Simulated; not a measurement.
# ZrF6Cs2, r2SCAN: a self-consistent calculation at fixed positions

Program: an electronic-structure code (development build), plane waves with its own PAW datasets. The cell is strained, with displaced atoms. It was generated, and needn't be a real material.

## Input

Lengths are in Å, energies in eV and positions fractional. Keys for the starting density, mixing and convergence are left out.

```yaml
crystal:
  lattice:
    - [3.011022, 5.384823, -0.175067]
    - [-3.147717, 5.463744, -0.127937]
    - [-0.036836, -0.136731, 5.063463]
  atoms:
    - { symbol: Zr, position: [0.013475, 0.964165, 0.012754] }
    - { symbol: F, position: [0.188797, 0.67409, 0.175795] }
    - { symbol: F, position: [0.166207, 0.166202, 0.215501] }
    - { symbol: F, position: [0.678796, 0.170285, 0.173206] }
    - { symbol: F, position: [0.823535, 0.28953, 0.754786] }
    - { symbol: F, position: [0.321399, 0.844627, 0.799415] }
    - { symbol: F, position: [0.870083, 0.830872, 0.769663] }
    - { symbol: Cs, position: [0.361018, 0.361393, 0.733058] }
    - { symbol: Cs, position: [0.645138, 0.671528, 0.31307] }
kpoints:
  mp_grid: { grid: [4, 4, 4], shift: [0.0, 0.0, 0.5] }
magnetization:
  spin_polarized: false
scf:
  occupations: { method: cold, width: 0.164 }
  lower_state_search: "off"
hamiltonian:
  pseudopotentials: { kind: paw }
  xc: r2scan
basis:
  ecutwfc: 500
```

## Result

- Free energy: -20439.5813 eV per cell, -2271.0646 eV per atom (its zero depends on the PAW datasets)
- Energy extrapolated to zero smearing: -20439.5813 eV per cell
- Valence electrons: 72
- k-points at the start of the run: 32
- Spin: not polarised

Electrons near each atom are the smooth valence density's integral over a sphere (radii in Å: Zr 1.40, F 0.96, Cs 1.40). The spheres may overlap, only waves up to 11 Å⁻¹ are summed, and the values aren't ionic charges.

| Atom | Electrons |
|---|---|
| Zr 1 | 10.94 |
| F 2 | 6.87 |
| F 3 | 6.72 |
| F 4 | 6.77 |
| F 5 | 6.74 |
| F 6 | 6.77 |
| F 7 | 6.81 |
| Cs 8 | 6.73 |
| Cs 9 | 6.70 |

Long-wave Fourier components of the smooth valence density, as its integral over the cell times exp(-iG·r), in electrons:

| h k l | d, Å | Re | Im |
|---|---|---|---|
| 1 1 0 | 5.417 | 16.5 | 2.45 |
| 0 1 0 | 5.414 | 10.6 | 1.67 |
| 1 0 0 | 5.294 | 8.75 | -1.70 |
| 0 0 1 | 5.057 | 16.1 | 1.10 |
| 1 1 -1 | 3.803 | 12.9 | 1.90 |
| 1 0 -1 | 3.733 | 12.2 | -4.43 |
| 0 1 -1 | 3.721 | 12.5 | 1.23 |
| 0 1 1 | 3.671 | 7.55 | 1.46 |
| 1 1 1 | 3.599 | 10.2 | 6.47 |
| 1 0 1 | 3.585 | 4.54 | -2.72 |
| 1 2 0 | 3.151 | 1.74 | -1.18 |
| 2 1 0 | 3.080 | 0.46 | 2.83 |
| 1 -1 0 | 3.078 | 0.72 | -1.43 |
| 1 2 -1 | 2.724 | -0.71 | 2.04 |

This state isn't known to be the ground state.
